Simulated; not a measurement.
# Sr8H8Ge8Ga8, a composed functional: a self-consistent calculation at fixed positions

Program: an electronic-structure code (development build), plane waves with its own PAW datasets. The cell is a crystal's, with a point defect. It was generated, and needn't be a real material.

## Input

Lengths are in Å, energies in eV and positions fractional. Keys for the starting density, mixing and convergence are left out.

```yaml
crystal:
  lattice:
    - [6.422735, 3.719784, -0.011771]
    - [-4.435643, 7.705991, 0.027169]
    - [-0.029842, 0.019693, 10.366126]
  atoms:
    - { symbol: Sr, position: [0.016399, 0.991361, 0.000418] }
    - { symbol: Sr, position: [0.001972, 0.998177, 0.497168] }
    - { symbol: Sr, position: [0.998254, 0.493793, 0.986303] }
    - { symbol: Sr, position: [0.007781, 0.511438, 0.507839] }
    - { symbol: Sr, position: [0.482537, 0.244441, 0.012842] }
    - { symbol: Sr, position: [0.509686, 0.254572, 0.490358] }
    - { symbol: Sr, position: [0.484915, 0.745223, 0.003797] }
    - { symbol: Sr, position: [0.502579, 0.730553, 0.504847] }
    - { symbol: H, position: [0.346989, 0.503025, 0.44174] }
    - { symbol: H, position: [0.3196, 0.496747, 0.946168] }
    - { symbol: H, position: [0.325424, 0.006625, 0.460203] }
    - { symbol: H, position: [0.343832, 0.017054, 0.964705] }
    - { symbol: H, position: [0.833361, 0.251416, 0.442752] }
    - { symbol: Ge, position: [0.823247, 0.251296, 0.9548] }
    - { symbol: H, position: [0.818876, 0.743612, 0.453904] }
    - { symbol: H, position: [0.842653, 0.752231, 0.961982] }
    - { symbol: Ge, position: [0.167378, 0.246307, 0.222997] }
    - { symbol: Ge, position: [0.15534, 0.248434, 0.742071] }
    - { symbol: Ge, position: [0.169292, 0.749558, 0.227862] }
    - { symbol: H, position: [0.178282, 0.75725, 0.73256] }
    - { symbol: Ge, position: [0.672574, 0.008216, 0.209001] }
    - { symbol: Ge, position: [0.668155, 0.021694, 0.712406] }
    - { symbol: Ge, position: [0.677036, 0.501697, 0.232196] }
    - { symbol: Ge, position: [0.665014, 0.511542, 0.717553] }
    - { symbol: Ga, position: [0.329293, 0.501317, 0.283681] }
    - { symbol: Ga, position: [0.330507, 0.515102, 0.771556] }
    - { symbol: Ga, position: [0.344896, 0.001451, 0.284087] }
    - { symbol: Ga, position: [0.335346, 0.997248, 0.789631] }
    - { symbol: Ga, position: [0.853487, 0.257842, 0.283078] }
    - { symbol: Ga, position: [0.808204, 0.238033, 0.777771] }
    - { symbol: Ga, position: [0.827582, 0.756045, 0.2881] }
    - { symbol: Ga, position: [0.839563, 0.745166, 0.780841] }
kpoints:
  mp_grid: { grid: [3, 2, 2], shift: [0.5, 0.0, 0.0] }
magnetization:
  spin_polarized: false
scf:
  occupations: { method: fermi_dirac, width: 0.138 }
  lower_state_search: "off"
hamiltonian:
  pseudopotentials: { kind: paw }
  xc:
    exchange: { pbe: { weight: 1.0, kappa: 0.73, mu: 0.1811 } }
    correlation: { pbe: { weight: 1.0, beta: 0.0774 } }
basis:
  ecutwfc: 420
```

## Result

- Free energy: -92549.9504 eV per cell, -2892.1860 eV per atom (its zero depends on the PAW datasets)
- Energy extrapolated to zero smearing: -92549.6456 eV per cell
- Valence electrons: 304
- k-points at the start of the run: 8
- Spin: not polarised

Electrons near each atom are the smooth valence density's integral over a sphere (radii in Å: Sr 1.40, H 0.66, Ge 1.40, Ga 1.40). The spheres may overlap, only waves up to 11 Å⁻¹ are summed, and the values aren't ionic charges.

| Atom | Electrons |
|---|---|
| Sr 1 | 8.07 |
| Sr 2 | 7.99 |
| Sr 3 | 8.14 |
| Sr 4 | 7.98 |
| Sr 5 | 8.15 |
| Sr 6 | 8.01 |
| Sr 7 | 7.98 |
| Sr 8 | 8.02 |
| H 9 | 0.69 |
| H 10 | 0.64 |
| H 11 | 0.63 |
| H 12 | 0.65 |
| H 13 | 0.67 |
| Ge 14 | 13.86 |
| H 15 | 0.66 |
| H 16 | 0.62 |
| Ge 17 | 12.95 |
| Ge 18 | 12.81 |
| Ge 19 | 12.89 |
| H 20 | 0.48 |
| Ge 21 | 12.85 |
| Ge 22 | 12.92 |
| Ge 23 | 12.89 |
| Ge 24 | 12.90 |
| Ga 25 | 12.15 |
| Ga 26 | 11.95 |
| Ga 27 | 12.04 |
| Ga 28 | 11.95 |
| Ga 29 | 12.16 |
| Ga 30 | 12.99 |
| Ga 31 | 12.10 |
| Ga 32 | 11.89 |

Long-wave Fourier components of the smooth valence density, as the integral over the cell of the density times exp(-iG·r), in electrons:

| h k l | d, Å | Re | Im |
|---|---|---|---|
| 0 0 1 | 10.366 | 13.1 | -8.96 |
| 0 1 0 | 8.891 | -0.62 | -24.1 |
| 1 0 0 | 7.422 | 0.09 | 20.3 |
| 0 1 1 | 6.769 | 17.1 | -12.6 |
| 0 1 -1 | 6.728 | -8.92 | -11.1 |
| 1 0 -1 | 6.044 | 20.5 | 7.84 |
| 1 0 1 | 6.026 | -6.73 | -0.03 |
| 1 1 0 | 5.705 | 3.23 | -10.6 |
| 1 -1 0 | 5.690 | -3.47 | 10.4 |
| 0 0 2 | 5.183 | -89.8 | 17.3 |
| 1 -1 -1 | 5.002 | -5.95 | 0.07 |
| 1 1 1 | 5.002 | 12.3 | -8.49 |
| 1 1 -1 | 4.995 | 2.68 | -2.25 |
| 1 -1 1 | 4.975 | -19.1 | 7.09 |

This state isn't known to be the ground state.
